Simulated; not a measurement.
# Si2Os2Ho, r2SCAN: a self-consistent calculation at fixed positions

Program: an electronic-structure code (development build), plane waves with its own PAW datasets. The cell is strained, with displaced atoms. It was generated, and needn't be a real material.

## Input

Lengths are in Å, energies in eV and positions fractional. Keys for the starting density, mixing and convergence are left out.

```yaml
crystal:
  lattice:
    - [0.019441, 4.241096, 0.075573]
    - [4.102375, 0.019441, 0.075443]
    - [1.972501, 2.04171, -4.725184]
  atoms:
    - { symbol: Si, position: [0.494665, 0.442988, 0.216651] }
    - { symbol: Si, position: [0.636164, 0.624592, 0.772375] }
    - { symbol: Os, position: [0.764509, 0.212323, 0.458683] }
    - { symbol: Os, position: [0.283356, 0.736219, 0.486037] }
    - { symbol: Ho, position: [0.969372, 0.107371, 0.902483] }
kpoints:
  mp_grid: { grid: [5, 5, 4], shift: [0.5, 0.0, 0.5] }
magnetization:
  spin_polarized: true
scf:
  occupations: { method: gaussian, width: 0.2702 }
hamiltonian:
  pseudopotentials: { kind: paw }
  xc: r2scan
basis:
  ecutwfc: 500
```

## Result

- Free energy: -35405.0301 eV per cell, -7081.0060 eV per atom (its zero depends on the PAW datasets)
- Energy extrapolated to zero smearing: -35404.9675 eV per cell
- Valence electrons: 61
- k-points at the start of the run: 50
- Spin: collinear
- Total spin moment of the cell: about 4.0 μB

Electrons near each atom are the smooth valence density's integral over a sphere (radii in Å: Si 1.40, Os 1.40, Ho 1.40). The spheres may overlap, only waves up to 11 Å⁻¹ are summed, and the values aren't ionic charges. The spin moments are the program's own, from other spheres that don't overlap.

| Atom | Electrons | Spin moment, μB |
|---|---|---|
| Si 1 | 4.84 | 0.00 |
| Si 2 | 4.11 | 0.00 |
| Os 3 | 15.26 | 0.01 |
| Os 4 | 15.15 | 0.01 |
| Ho 5 | 19.04 | 3.93 |

Long-wave Fourier components of the smooth valence density, as its integral over the cell times exp(-iG·r), in electrons:

| h k l | d, Å | Re | Im |
|---|---|---|---|
| 0 0 1 | 4.796 | -10.1 | 5.49 |
| 1 0 0 | 3.930 | 10.9 | 4.67 |
| 1 0 1 | 3.826 | 12.0 | 12.1 |
| 0 1 0 | 3.821 | 10.7 | -8.83 |
| 0 1 1 | 3.721 | 9.60 | -1.71 |
| 1 1 1 | 2.959 | -2.48 | -2.77 |
| 1 -1 0 | 2.935 | -6.48 | 15.2 |
| 1 0 -1 | 2.598 | 10.9 | -4.94 |
| 1 1 0 | 2.579 | 26.3 | -5.69 |
| 0 1 -1 | 2.567 | 3.93 | -11.5 |
| 1 0 2 | 2.510 | -0.93 | 10.5 |
| 1 -1 1 | 2.505 | 15.5 | 9.50 |
| 1 -1 -1 | 2.502 | 24.5 | -3.95 |
| 0 1 2 | 2.478 | 13.5 | 7.63 |

This state isn't known to be the ground state. An open f shell has many self-consistent states, and a run often ends in a higher one.
